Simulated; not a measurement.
# CsY2Cd2Se6, revPBE: a self-consistent calculation at fixed positions

Program: an electronic-structure code (development build), plane waves with its own PAW datasets. The cell is a crystal's, with a point defect. It was generated, and needn't be a real material.

## Input

Lengths are in Å, energies in eV and positions fractional. Keys for the starting density, mixing and convergence are left out.

```yaml
crystal:
  lattice:
    - [4.036448, 0.055762, 0.097126]
    - [1.914169, -7.729397, -0.134237]
    - [-0.253525, -0.255702, -11.190879]
  atoms:
    - { symbol: Cs, position: [0.247675, 0.493468, 0.253397] }
    - { symbol: "Y", position: [0.966621, 0.982102, 0.0007] }
    - { symbol: "Y", position: [0.977369, 0.990485, 0.501205] }
    - { symbol: Cd, position: [0.420218, 0.092417, 0.74588] }
    - { symbol: Cd, position: [0.549471, 0.923608, 0.238007] }
    - { symbol: Se, position: [0.390213, 0.235203, 0.953289] }
    - { symbol: Se, position: [0.613068, 0.744069, 0.45283] }
    - { symbol: Se, position: [0.630874, 0.761721, 0.05129] }
    - { symbol: Se, position: [0.374149, 0.244116, 0.550492] }
    - { symbol: Se, position: [0.033422, 0.87792, 0.75313] }
    - { symbol: Se, position: [0.916041, 0.136086, 0.237749] }
kpoints:
  mp_grid: { grid: [5, 3, 2], shift: [0.0, 0.5, 0.0] }
magnetization:
  spin_polarized: false
scf:
  occupations: { method: fermi_dirac }
  lower_state_search: "off"
hamiltonian:
  pseudopotentials: { kind: paw }
  xc: revpbe
basis:
  ecutwfc: 420
```

## Result

- Free energy: -62757.6174 eV per cell, -5705.2379 eV per atom (its zero depends on the PAW datasets)
- Energy extrapolated to zero smearing: -62757.5368 eV per cell
- Valence electrons: 167
- k-points at the start of the run: 16
- Spin: not polarised

Electrons near each atom are the smooth valence density's integral over a sphere (radii in Å: Cs 1.40, Y 1.40, Cd 1.40, Se 1.40). The spheres may overlap, only waves up to 11 Å⁻¹ are summed, and the values aren't ionic charges.

| Atom | Electrons |
|---|---|
| Cs 1 | 6.72 |
| Y 2 | 8.96 |
| Y 3 | 8.79 |
| Cd 4 | 18.93 |
| Cd 5 | 18.92 |
| Se 6 | 15.02 |
| Se 7 | 15.02 |
| Se 8 | 15.22 |
| Se 9 | 15.07 |
| Se 10 | 15.06 |
| Se 11 | 15.13 |

Long-wave Fourier components of the smooth valence density, as its integral over the cell times exp(-iG·r), in electrons:

| h k l | d, Å | Re | Im |
|---|---|---|---|
| 0 0 1 | 11.173 | 2.27 | -8.07 |
| 0 1 0 | 7.749 | 66.7 | -1.19 |
| 0 1 1 | 6.508 | 18.7 | 7.72 |
| 0 1 -1 | 6.236 | -10.2 | -6.59 |
| 0 0 2 | 5.586 | -5.94 | -6.23 |
| 0 1 2 | 4.633 | -25.6 | -1.20 |
| 0 1 -2 | 4.437 | -23.1 | 8.26 |
| 1 0 0 | 3.927 | -28.8 | -0.65 |
| 1 1 0 | 3.878 | -31.4 | 8.91 |
| 0 2 0 | 3.875 | -18.4 | -1.18 |
| 1 0 -1 | 3.772 | -26.4 | 0.80 |
| 0 0 3 | 3.724 | -5.52 | 3.44 |
| 0 2 1 | 3.713 | 3.95 | -1.88 |
| 1 1 -1 | 3.701 | 19.0 | 3.76 |

This state isn't known to be the ground state.
